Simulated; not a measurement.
# Au2Cr2O8KI, PBE: a self-consistent calculation at fixed positions

Program: an electronic-structure code (development build), plane waves with its own PAW datasets. The cell is a stack of two films. It was generated, and needn't be a real material.

## Input

Lengths are in Å, energies in eV and positions fractional. Keys for the starting density, mixing and convergence are left out.

```yaml
crystal:
  lattice:
    - [5.101336, -0.076233, -0.016313]
    - [2.201232, 4.516999, -0.22318]
    - [-0.036059, -0.534132, 11.389921]
  atoms:
    - { symbol: Au, position: [0.092402, 0.729223, 0.543993] }
    - { symbol: Au, position: [0.073136, 0.732465, 0.224585] }
    - { symbol: Cr, position: [0.735337, 0.353416, 0.386293] }
    - { symbol: Cr, position: [0.466114, 0.063147, 0.060402] }
    - { symbol: O, position: [0.83915, 0.470024, 0.516544] }
    - { symbol: O, position: [0.357549, 0.957353, 0.198375] }
    - { symbol: O, position: [0.338954, 0.961863, 0.568105] }
    - { symbol: O, position: [0.847555, 0.461667, 0.253013] }
    - { symbol: O, position: [0.865455, 0.997942, 0.388423] }
    - { symbol: O, position: [0.305055, 0.431644, 0.070409] }
    - { symbol: O, position: [0.826136, 0.896081, 0.067622] }
    - { symbol: O, position: [0.379275, 0.486564, 0.388388] }
    - { symbol: K, position: [0.975706, 0.507495, 0.744496] }
    - { symbol: I, position: [0.631493, 0.184465, 0.910129] }
kpoints:
  mp_grid: { grid: [4, 4, 2], shift: [0.0, 0.0, 0.0] }
magnetization:
  spin_polarized: false
scf:
  occupations: { method: fermi_dirac }
  lower_state_search: "off"
hamiltonian:
  pseudopotentials: { kind: paw }
  xc: pbe
basis:
  ecutwfc: 420
```

## Result

- Free energy: -46630.5339 eV per cell, -3330.7524 eV per atom (its zero depends on the PAW datasets)
- Energy extrapolated to zero smearing: -46630.3336 eV per cell
- Valence electrons: 140
- k-points at the start of the run: 20
- Spin: not polarised

Electrons near each atom are the smooth valence density's integral over a sphere (radii in Å: Au 1.40, Cr 1.40, O 0.95, K 1.40, I 1.40). The spheres may overlap, only waves up to 11 Å⁻¹ are summed, and the values aren't ionic charges.

| Atom | Electrons |
|---|---|
| Au 1 | 17.77 |
| Au 2 | 17.68 |
| Cr 3 | 16.07 |
| Cr 4 | 15.54 |
| O 5 | 5.61 |
| O 6 | 5.47 |
| O 7 | 5.35 |
| O 8 | 5.52 |
| O 9 | 5.72 |
| O 10 | 5.66 |
| O 11 | 5.66 |
| O 12 | 5.67 |
| K 13 | 7.86 |
| I 14 | 15.40 |

Long-wave Fourier components of the smooth valence density, as its integral over the cell times exp(-iG·r), in electrons:

| h k l | d, Å | Re | Im |
|---|---|---|---|
| 0 0 1 | 11.351 | -6.77 | -30.6 |
| 0 0 2 | 5.676 | 15.9 | -3.69 |
| 1 0 0 | 4.617 | 11.6 | 4.86 |
| 0 1 0 | 4.534 | -1.92 | 5.68 |
| 0 1 -1 | 4.355 | 13.5 | -17.8 |
| 1 0 1 | 4.330 | -29.2 | -1.79 |
| 1 1 0 | 4.268 | 6.47 | 32.8 |
| 1 0 -1 | 4.226 | -24.7 | 5.98 |
| 0 1 1 | 4.080 | 30.3 | -16.8 |
| 1 1 -1 | 4.071 | -24.6 | 26.3 |
| 1 1 1 | 3.923 | -17.3 | 7.21 |
| 0 0 3 | 3.784 | -8.73 | 6.08 |
| 0 1 -2 | 3.718 | -16.1 | 2.03 |
| 1 0 2 | 3.645 | -48.0 | -6.19 |

This state isn't known to be the ground state.
